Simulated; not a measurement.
# LuB2Co3, PBE: a self-consistent calculation at fixed positions

Program: an electronic-structure code (development build), plane waves with its own PAW datasets. The cell is disordered. It was generated, and needn't be a real material.

## Input

Lengths are in Å, energies in eV and positions fractional. Keys for the starting density, mixing and convergence are left out.

```yaml
crystal:
  lattice:
    - [3.84876, 0.17265, -0.531493]
    - [-0.168425, 4.52285, 0.565795]
    - [0.04208, -0.333901, 4.106275]
  atoms:
    - { symbol: Lu, position: [0.545544, 0.085094, 0.044214] }
    - { symbol: B, position: [0.364125, 0.605174, 0.877549] }
    - { symbol: B, position: [0.560291, 0.626097, 0.291776] }
    - { symbol: Co, position: [0.820122, 0.492303, 0.723338] }
    - { symbol: Co, position: [0.268134, 0.341865, 0.492202] }
    - { symbol: Co, position: [0.947995, 0.954003, 0.600754] }
kpoints:
  mp_grid: { grid: [5, 4, 5], shift: [0.5, 0.5, 0.5] }
magnetization:
  spin_polarized: false
scf:
  occupations: { method: fermi_dirac }
  lower_state_search: "off"
hamiltonian:
  pseudopotentials: { kind: paw }
  xc: pbe
basis:
  ecutwfc: 420
```

## Result

- Free energy: -30420.2124 eV per cell, -5070.0354 eV per atom (its zero depends on the PAW datasets)
- Energy extrapolated to zero smearing: -30420.0982 eV per cell
- Valence electrons: 82
- k-points at the start of the run: 50
- Spin: not polarised

Electrons near each atom are the smooth valence density's integral over a sphere (radii in Å: Lu 1.40, B 1.15, Co 1.39). The spheres may overlap, only waves up to 11 Å⁻¹ are summed, and the values aren't ionic charges.

| Atom | Electrons |
|---|---|
| Lu 1 | 23.37 |
| B 2 | 3.02 |
| B 3 | 3.02 |
| Co 4 | 17.43 |
| Co 5 | 17.40 |
| Co 6 | 16.92 |

Long-wave Fourier components of the smooth valence density, as its integral over the cell times exp(-iG·r), in electrons:

| h k l | d, Å | Re | Im |
|---|---|---|---|
| 0 1 0 | 4.557 | 6.04 | -16.6 |
| 0 0 1 | 4.082 | -8.09 | 15.9 |
| 1 0 0 | 3.856 | -4.08 | 8.07 |
| 0 1 1 | 3.106 | 9.14 | -9.25 |
| 1 0 -1 | 3.004 | -13.6 | -6.44 |
| 0 1 -1 | 2.979 | 16.9 | 8.48 |
| 1 -1 0 | 2.949 | 2.60 | -7.31 |
| 1 1 0 | 2.938 | -13.9 | 15.2 |
| 1 0 1 | 2.638 | -34.4 | 26.6 |
| 1 -1 -1 | 2.548 | -41.9 | -11.1 |
| 1 1 -1 | 2.470 | -16.2 | -4.40 |
| 1 1 1 | 2.308 | 1.49 | 4.67 |
| 0 2 0 | 2.279 | 22.1 | 2.66 |
| 1 -1 1 | 2.259 | -22.3 | -2.22 |

This state isn't known to be the ground state.
